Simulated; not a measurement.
# Te4Au4Sb4, PBE: a self-consistent calculation at fixed positions

Program: an electronic-structure code (development build), plane waves with its own PAW datasets. The cell is a known structure type with other elements put in, at an estimated volume. It was generated, and needn't be a real material.

## Input

Lengths are in Å, energies in eV and positions fractional. Keys for the starting density, mixing and convergence are left out.

```yaml
crystal:
  lattice:
    - [6.928946, 0.0, 0.0]
    - [0.0, 7.223803, 0.0]
    - [-1.92504, 0.0, 6.598937]
  atoms:
    - { symbol: Te, position: [0.672, 0.1301, 0.991] }
    - { symbol: Te, position: [0.328, 0.6301, 0.509] }
    - { symbol: Te, position: [0.328, 0.8699, 0.009] }
    - { symbol: Te, position: [0.672, 0.3699, 0.491] }
    - { symbol: Au, position: [0.4654, 0.1395, 0.237] }
    - { symbol: Au, position: [0.5346, 0.6395, 0.263] }
    - { symbol: Au, position: [0.5346, 0.8605, 0.763] }
    - { symbol: Au, position: [0.4654, 0.3605, 0.737] }
    - { symbol: Sb, position: [0.1758, 0.0857, 0.3892] }
    - { symbol: Sb, position: [0.8242, 0.5857, 0.1108] }
    - { symbol: Sb, position: [0.8242, 0.9143, 0.6108] }
    - { symbol: Sb, position: [0.1758, 0.4143, 0.8892] }
kpoints:
  mp_grid: { grid: [3, 3, 3], shift: [0.0, 0.5, 0.0] }
magnetization:
  spin_polarized: false
scf:
  occupations: { method: methfessel_paxton, width: 0.0113 }
  lower_state_search: "off"
hamiltonian:
  pseudopotentials: { kind: paw }
  xc: pbe
basis:
  ecutwfc: 420
```

## Result

- Free energy: -106448.3180 eV per cell, -8870.6932 eV per atom (its zero depends on the PAW datasets)
- Energy extrapolated to zero smearing: -106448.3178 eV per cell
- Valence electrons: 200
- k-points at the start of the run: 10
- Spin: not polarised

Electrons near each atom are the smooth valence density's integral over a sphere (radii in Å: Te 1.40, Au 1.40, Sb 1.40). The spheres may overlap, only waves up to 11 Å⁻¹ are summed, and the values aren't ionic charges.

| Atom | Electrons |
|---|---|
| Te 1 | 14.34 |
| Te 2 | 14.34 |
| Te 3 | 14.34 |
| Te 4 | 14.34 |
| Au 5 | 18.24 |
| Au 6 | 18.24 |
| Au 7 | 18.24 |
| Au 8 | 18.24 |
| Sb 9 | 12.98 |
| Sb 10 | 12.98 |
| Sb 11 | 12.98 |
| Sb 12 | 12.98 |

Long-wave Fourier components of the smooth valence density, as its integral over the cell times exp(-iG·r), in electrons:

| h k l | d, Å | Re | Im |
|---|---|---|---|
| 1 0 0 | 6.652 | -69.2 | 0.00 |
| 1 1 0 | 4.893 | 0.49 | 0.00 |
| 1 -1 0 | 4.893 | -0.49 | 0.00 |
| 0 1 1 | 4.872 | 6.51 | 0.00 |
| 0 1 -1 | 4.872 | 6.51 | 0.00 |
| 1 1 -1 | 4.387 | 0.18 | 0.00 |
| 1 -1 -1 | 4.387 | 0.18 | 0.00 |
| 0 2 0 | 3.612 | 6.56 | 0.00 |
| 1 1 1 | 3.592 | -57.0 | 0.00 |
| 1 -1 1 | 3.592 | -57.0 | 0.00 |
| 1 0 -2 | 3.353 | 5.24 | 0.00 |
| 2 0 0 | 3.326 | 0.81 | 0.00 |
| 0 0 2 | 3.300 | -2.83 | 0.00 |
| 1 2 0 | 3.174 | 17.6 | 0.00 |

This state isn't known to be the ground state.
